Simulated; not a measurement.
# Sr4Fe2F2N6, PBE: a self-consistent calculation at fixed positions

Program: an electronic-structure code (development build), plane waves with its own PAW datasets. The cell is a known structure type with other elements put in, then strained and with its atoms displaced. It was generated, and needn't be a real material.

## Input

Lengths are in Å, energies in eV and positions fractional. Keys for the starting density, mixing and convergence are left out.

```yaml
crystal:
  lattice:
    - [3.841308, 0.025619, 0.04527]
    - [0.025619, 3.842953, -0.012962]
    - [0.154256, -0.044167, 13.144053]
  atoms:
    - { symbol: Sr, position: [0.239439, 0.256002, 0.121167] }
    - { symbol: Sr, position: [0.745684, 0.742067, 0.871438] }
    - { symbol: Sr, position: [0.243284, 0.234215, 0.392023] }
    - { symbol: Sr, position: [0.751391, 0.764584, 0.605187] }
    - { symbol: Fe, position: [0.738627, 0.724722, 0.265255] }
    - { symbol: Fe, position: [0.254665, 0.267202, 0.723896] }
    - { symbol: F, position: [0.768069, 0.773563, 0.069484] }
    - { symbol: F, position: [0.24277, 0.25071, 0.938886] }
    - { symbol: "N", position: [0.239095, 0.747552, 0.246457] }
    - { symbol: "N", position: [0.73662, 0.250398, 0.251707] }
    - { symbol: "N", position: [0.732644, 0.246749, 0.756141] }
    - { symbol: "N", position: [0.247991, 0.754643, 0.75321] }
    - { symbol: "N", position: [0.742188, 0.738618, 0.417055] }
    - { symbol: "N", position: [0.239964, 0.260839, 0.58805] }
kpoints:
  mp_grid: { grid: [5, 5, 2], shift: [0.5, 0.0, 0.5] }
magnetization:
  spin_polarized: false
scf:
  occupations: { method: gaussian, width: 0.1023 }
  lower_state_search: "off"
hamiltonian:
  pseudopotentials: { kind: paw }
  xc: pbe
basis:
  ecutwfc: 420
```

## Result

- Free energy: -27064.5400 eV per cell, -1933.1814 eV per atom (its zero depends on the PAW datasets)
- Energy extrapolated to zero smearing: -27064.5005 eV per cell
- Valence electrons: 116
- k-points at the start of the run: 25
- Spin: not polarised

Electrons near each atom are the smooth valence density's integral over a sphere (radii in Å: Sr 1.40, Fe 1.40, F 0.96, N 1.02). The spheres may overlap, only waves up to 11 Å⁻¹ are summed, and the values aren't ionic charges.

| Atom | Electrons |
|---|---|
| Sr 1 | 8.15 |
| Sr 2 | 8.19 |
| Sr 3 | 8.18 |
| Sr 4 | 8.19 |
| Fe 5 | 16.63 |
| Fe 6 | 16.79 |
| F 7 | 6.68 |
| F 8 | 6.69 |
| N 9 | 4.77 |
| N 10 | 4.78 |
| N 11 | 4.78 |
| N 12 | 4.77 |
| N 13 | 4.61 |
| N 14 | 4.72 |

Long-wave Fourier components of the smooth valence density, as its integral over the cell times exp(-iG·r), in electrons:

| h k l | d, Å | Re | Im |
|---|---|---|---|
| 0 0 1 | 13.141 | -0.95 | -0.16 |
| 0 0 2 | 6.571 | -29.6 | -1.98 |
| 0 0 3 | 4.380 | 9.99 | 0.16 |
| 0 1 0 | 3.843 | -2.32 | -0.10 |
| 1 0 0 | 3.840 | -0.16 | -0.07 |
| 1 0 1 | 3.710 | 19.0 | 0.03 |
| 0 1 -1 | 3.695 | -17.5 | -0.04 |
| 0 1 1 | 3.681 | 18.4 | 0.82 |
| 1 0 -1 | 3.663 | -17.2 | 0.55 |
| 1 0 2 | 3.350 | -2.56 | -2.04 |
| 0 1 -2 | 3.327 | 7.54 | -0.32 |
| 0 1 2 | 3.307 | -0.58 | -1.59 |
| 0 0 4 | 3.285 | 10.5 | 1.26 |
| 1 0 -2 | 3.282 | 7.06 | 0.20 |

This state isn't known to be the ground state.
